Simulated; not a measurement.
# Li2PdIn5Pt2, PBEsol: a self-consistent calculation at fixed positions

Program: an electronic-structure code (development build), plane waves with its own PAW datasets. The cell is a stack of two films. It was generated, and needn't be a real material.

## Input

Lengths are in Å, energies in eV and positions fractional. Keys for the starting density, mixing and convergence are left out.

```yaml
crystal:
  lattice:
    - [4.546763, -0.039153, 0.088695]
    - [2.239474, 3.921402, 0.045087]
    - [0.226377, 0.002179, 12.168769]
  atoms:
    - { symbol: Li, position: [0.487029, 0.859601, 0.031708] }
    - { symbol: Li, position: [0.21776, 0.491977, 0.202264] }
    - { symbol: Pd, position: [0.503853, 0.839809, 0.300494] }
    - { symbol: In, position: [0.89592, 0.124098, 0.128657] }
    - { symbol: Pt, position: [0.754061, 0.353442, 0.624499] }
    - { symbol: Pt, position: [0.126584, 0.70902, 0.945161] }
    - { symbol: In, position: [0.765388, 0.383717, 0.410685] }
    - { symbol: In, position: [0.08504, 0.680588, 0.720931] }
    - { symbol: In, position: [0.411543, 0.044806, 0.554814] }
    - { symbol: In, position: [0.72417, 0.426059, 0.865137] }
kpoints:
  mp_grid: { grid: [5, 5, 2], shift: [0.5, 0.0, 0.0] }
magnetization:
  spin_polarized: false
scf:
  occupations: { method: cold, width: 0.067 }
  lower_state_search: "off"
hamiltonian:
  pseudopotentials: { kind: paw }
  xc: pbesol
basis:
  ecutwfc: 420
```

## Result

- Free energy: -59708.6713 eV per cell, -5970.8671 eV per atom (its zero depends on the PAW datasets)
- Energy extrapolated to zero smearing: -59708.6721 eV per cell
- Valence electrons: 125
- k-points at the start of the run: 26
- Spin: not polarised

Electrons near each atom are the smooth valence density's integral over a sphere (radii in Å: Li 1.40, Pd 1.40, In 1.40, Pt 1.40). The spheres may overlap, only waves up to 11 Å⁻¹ are summed, and the values aren't ionic charges.

| Atom | Electrons |
|---|---|
| Li 1 | 3.01 |
| Li 2 | 2.69 |
| Pd 3 | 17.32 |
| In 4 | 11.43 |
| Pt 5 | 17.06 |
| Pt 6 | 17.01 |
| In 7 | 11.70 |
| In 8 | 11.47 |
| In 9 | 11.48 |
| In 10 | 11.53 |

Long-wave Fourier components of the smooth valence density, as its integral over the cell times exp(-iG·r), in electrons:

| h k l | d, Å | Re | Im |
|---|---|---|---|
| 0 0 1 | 12.162 | -5.44 | 8.41 |
| 0 0 2 | 6.081 | 0.76 | 0.29 |
| 0 0 3 | 4.054 | 14.4 | 19.6 |
| 1 0 0 | 3.966 | 0.88 | 16.2 |
| 0 1 0 | 3.941 | -8.39 | 4.73 |
| 1 1 0 | 3.907 | 19.8 | -17.4 |
| 1 0 1 | 3.808 | 20.2 | 3.01 |
| 1 1 1 | 3.757 | -1.19 | 29.7 |
| 0 1 1 | 3.750 | 0.58 | -3.58 |
| 0 1 -1 | 3.748 | -4.09 | 35.6 |
| 1 0 -1 | 3.735 | 19.0 | -25.9 |
| 1 1 -1 | 3.685 | 27.2 | 9.79 |
| 1 0 2 | 3.373 | 4.04 | -9.75 |
| 1 1 2 | 3.338 | 9.89 | -1.20 |

This state isn't known to be the ground state.
